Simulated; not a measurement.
# Tl8La2, a composed functional: a self-consistent calculation at fixed positions

Program: an electronic-structure code (development build), plane waves with its own PAW datasets. The cell is a known structure type with other elements put in, at an estimated volume. It was generated, and needn't be a real material.

## Input

Lengths are in Å, energies in eV and positions fractional. Keys for the starting density, mixing and convergence are left out.

```yaml
crystal:
  lattice:
    - [0.0, 5.263398, 0.0]
    - [6.102434, -2.631699, 0.0]
    - [-1.625339, 2.631699, -9.179402]
  atoms:
    - { symbol: Tl, position: [0.40451, 0.25814, 0.44912] }
    - { symbol: Tl, position: [0.59549, 0.74186, 0.55088] }
    - { symbol: Tl, position: [0.15147, 0.26137, 0.95843] }
    - { symbol: Tl, position: [0.84853, 0.73863, 0.04157] }
    - { symbol: Tl, position: [0.12513, 0.92911, 0.67885] }
    - { symbol: Tl, position: [0.87487, 0.07089, 0.32115] }
    - { symbol: Tl, position: [0.55169, 0.21847, 0.11509] }
    - { symbol: Tl, position: [0.44831, 0.78153, 0.88491] }
    - { symbol: La, position: [0.18161, 0.65051, 0.28729] }
    - { symbol: La, position: [0.81839, 0.34949, 0.71271] }
kpoints:
  mp_grid: { grid: [4, 3, 2], shift: [0.5, 0.0, 0.5] }
magnetization:
  spin_polarized: false
scf:
  occupations: { method: fermi_dirac }
  lower_state_search: "off"
hamiltonian:
  pseudopotentials: { kind: paw }
  xc: { exchange: { rpw86: 0.9, slater: 0.1 }, correlation: lyp }
basis:
  ecutwfc: 420
```

## Result

- Free energy: -104257.3367 eV per cell, -10425.7337 eV per atom (its zero depends on the PAW datasets)
- Energy extrapolated to zero smearing: -104257.2474 eV per cell
- Valence electrons: 126
- k-points at the start of the run: 12
- Spin: not polarised

Electrons near each atom are the smooth valence density's integral over a sphere (radii in Å: Tl 1.40, La 1.40). The spheres may overlap, only waves up to 11 Å⁻¹ are summed, and the values aren't ionic charges.

| Atom | Electrons |
|---|---|
| Tl 1 | 11.40 |
| Tl 2 | 11.40 |
| Tl 3 | 11.37 |
| Tl 4 | 11.37 |
| Tl 5 | 11.39 |
| Tl 6 | 11.39 |
| Tl 7 | 11.36 |
| Tl 8 | 11.36 |
| La 9 | 8.15 |
| La 10 | 8.15 |

Long-wave Fourier components of the smooth valence density, as its integral over the cell times exp(-iG·r), in electrons:

| h k l | d, Å | Re | Im |
|---|---|---|---|
| 0 0 1 | 9.179 | 3.57 | 0.00 |
| 0 1 0 | 6.009 | 11.8 | 0.00 |
| 0 1 -1 | 5.485 | 7.49 | 0.00 |
| 1 0 0 | 4.745 | -3.85 | 0.00 |
| 1 -1 1 | 4.745 | -3.84 | 0.00 |
| 0 1 1 | 4.668 | -14.0 | 0.00 |
| 0 0 2 | 4.590 | 10.7 | 0.00 |
| 1 0 1 | 4.585 | 10.3 | 0.00 |
| 1 -1 0 | 4.585 | 10.3 | 0.00 |
| 0 1 -2 | 3.999 | -9.24 | 0.00 |
| 1 0 -1 | 3.923 | -0.79 | 0.00 |
| 1 -1 2 | 3.923 | -0.79 | 0.00 |
| 1 0 2 | 3.665 | -3.17 | 0.00 |
| 1 -1 -1 | 3.665 | -3.18 | 0.00 |

This state isn't known to be the ground state.
